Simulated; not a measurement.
# Nd2S4Rb2, PBE: a self-consistent calculation at fixed positions

Program: an electronic-structure code (development build), plane waves with its own PAW datasets. The cell matches entry 4030793 of the Crystallography Open Database, at 0.991 times its volume per atom.

## Input

Lengths are in Å, energies in eV and positions fractional. Keys for the starting density, mixing and convergence are left out.

```yaml
crystal:
  lattice:
    - [2.09032205, -1.20685446, 15.21405569]
    - [-2.09032205, 1.2068445, 7.60702785]
    - [2.09032205, 3.62054346, 0.0]
  atoms:
    - { symbol: Nd, position: [0.0, 0.5, 0.5] }
    - { symbol: Nd, position: [0.5, 0.5, 0.0] }
    - { symbol: S, position: [0.2327, 0.2327, 0.0] }
    - { symbol: S, position: [0.7327, 0.2327, 0.5] }
    - { symbol: S, position: [0.2673, 0.7673, 0.5] }
    - { symbol: S, position: [0.7673, 0.7673, 0.0] }
    - { symbol: Rb, position: [0.0, 0.0, 0.0] }
    - { symbol: Rb, position: [0.5, 0.0, 0.5] }
kpoints:
  mp_grid: { grid: [3, 5, 4], shift: [0.5, 0.0, 0.0] }
magnetization:
  spin_polarized: true
scf:
  occupations: { method: fermi_dirac }
hamiltonian:
  pseudopotentials: { kind: paw }
  xc: pbe
basis:
  ecutwfc: 420
```

## Result

- Free energy: -24819.4698 eV per cell, -3102.4337 eV per atom (its zero depends on the PAW datasets)
- Energy extrapolated to zero smearing: -24819.4252 eV per cell
- Valence electrons: 70
- k-points at the start of the run: 24
- Spin: collinear
- Total spin moment of the cell: about 6.0 μB

Electrons near each atom are the smooth valence density's integral over a sphere (radii in Å: Nd 1.40, S 1.32, Rb 1.40). The spheres may overlap, only waves up to 11 Å⁻¹ are summed, and the values aren't ionic charges. The spin moments are the program's own, from other spheres that don't overlap.

| Atom | Electrons | Spin moment, μB |
|---|---|---|
| Nd 1 | 11.48 | 3.05 |
| Nd 2 | 11.48 | 3.05 |
| S 3 | 5.36 | -0.06 |
| S 4 | 5.36 | -0.06 |
| S 5 | 5.36 | -0.06 |
| S 6 | 5.36 | -0.06 |
| Rb 7 | 7.48 | 0.00 |
| Rb 8 | 7.48 | 0.00 |

Long-wave Fourier components of the smooth valence density, as its integral over the cell times exp(-iG·r), in electrons:

| h k l | d, Å | Re | Im |
|---|---|---|---|
| 2 1 0 | 7.607 | -15.7 | 0.00 |
| 4 2 0 | 3.804 | 15.5 | 0.00 |
| 0 1 0 | 3.576 | -4.06 | 0.00 |
| 1 0 1 | 3.576 | -4.06 | 0.00 |
| 1 0 -1 | 3.576 | -4.06 | 0.00 |
| 2 0 0 | 3.451 | 12.1 | 0.00 |
| 1 1 -1 | 3.451 | 12.1 | 0.00 |
| 1 1 1 | 3.451 | 12.1 | 0.00 |
| 3 1 1 | 3.057 | 32.2 | 0.00 |
| 3 1 -1 | 3.057 | 32.2 | 0.00 |
| 2 2 0 | 3.057 | 32.2 | 0.00 |
| 4 1 0 | 2.837 | 0.52 | 0.00 |
| 3 2 1 | 2.837 | 0.52 | 0.00 |
| 3 2 -1 | 2.837 | 0.52 | 0.00 |

This state isn't known to be the ground state. An open f shell has many self-consistent states, and a run often ends in a higher one.
